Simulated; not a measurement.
# Se4Cu2Al2, PBE with spin-orbit coupling: a self-consistent calculation at fixed positions

Program: an electronic-structure code (development build), plane waves with its own PAW datasets. The cell is strained, with displaced atoms. It was generated, and needn't be a real material.

## Input

Lengths are in Å, energies in eV and positions fractional. Keys for the starting density, mixing and convergence are left out.

```yaml
crystal:
  lattice:
    - [-0.02306, 5.414051, -0.061485]
    - [5.45748, -0.02306, 0.052153]
    - [2.666506, 2.755273, -5.300697]
  atoms:
    - { symbol: Se, position: [0.397993, 0.373921, 0.73242] }
    - { symbol: Se, position: [0.619953, 0.119754, 0.272234] }
    - { symbol: Se, position: [0.884469, 0.872167, 0.743605] }
    - { symbol: Se, position: [0.112264, 0.597616, 0.267748] }
    - { symbol: Cu, position: [0.024594, 0.001598, 0.98949], spin: 1, spin_axis: [0.40759, 0.42116, -0.81024] }
    - { symbol: Cu, position: [0.748337, 0.283308, 0.487525], spin: 1, spin_axis: [0.40759, 0.42116, -0.81024] }
    - { symbol: Al, position: [0.482063, 0.499832, 0.016148] }
    - { symbol: Al, position: [0.255196, 0.761152, 0.474119] }
kpoints:
  mp_grid: { grid: [4, 4, 4], shift: [0.5, 0.5, 0.0] }
magnetization:
  noncollinear: true
  spin_orbit: true
scf:
  occupations: { method: fermi_dirac, width: 0.0473 }
hamiltonian:
  pseudopotentials: { kind: paw_fr }
  xc: pbe
basis:
  ecutwfc: 420
```

## Result

- Free energy: -36206.3286 eV per cell, -4525.7911 eV per atom (its zero depends on the PAW datasets)
- Energy extrapolated to zero smearing: -36206.3286 eV per cell
- Valence electrons: 108
- k-points at the start of the run: 64
- Spin: spinor wavefunctions, with every site's spin moment under 0.01 μB

Electrons near each atom are the smooth valence density's integral over a sphere (radii in Å: Se 1.40, Cu 1.40, Al 1.40). The spheres may overlap, only waves up to 11 Å⁻¹ are summed, and the values aren't ionic charges.

| Atom | Electrons |
|---|---|
| Se 1 | 15.47 |
| Se 2 | 15.38 |
| Se 3 | 15.32 |
| Se 4 | 15.64 |
| Cu 5 | 18.73 |
| Cu 6 | 19.36 |
| Al 7 | 2.44 |
| Al 8 | 2.57 |

Long-wave Fourier components of the smooth valence density, as the integral over the cell of the density times exp(-iG·r), in electrons:

| h k l | d, Å | Re | Im |
|---|---|---|---|
| 0 0 1 | 5.294 | -5.54 | -0.45 |
| 0 1 0 | 4.888 | 10.8 | -16.6 |
| 1 0 1 | 4.864 | 17.3 | -17.8 |
| 0 1 1 | 4.813 | 16.7 | 18.6 |
| 1 0 0 | 4.776 | 14.7 | 14.0 |
| 1 -1 0 | 3.859 | 0.10 | -7.42 |
| 1 1 1 | 3.827 | -0.07 | 1.48 |
| 1 -1 1 | 3.163 | 35.1 | 48.2 |
| 1 1 2 | 3.106 | 30.0 | -45.4 |
| 1 1 0 | 3.098 | 28.6 | 38.7 |
| 1 -1 -1 | 3.075 | 27.6 | -44.8 |
| 0 1 -1 | 2.990 | 19.8 | 12.3 |
| 1 0 2 | 2.987 | 10.5 | 13.4 |
| 0 1 2 | 2.938 | 13.7 | -10.1 |

This state isn't known to be the ground state.
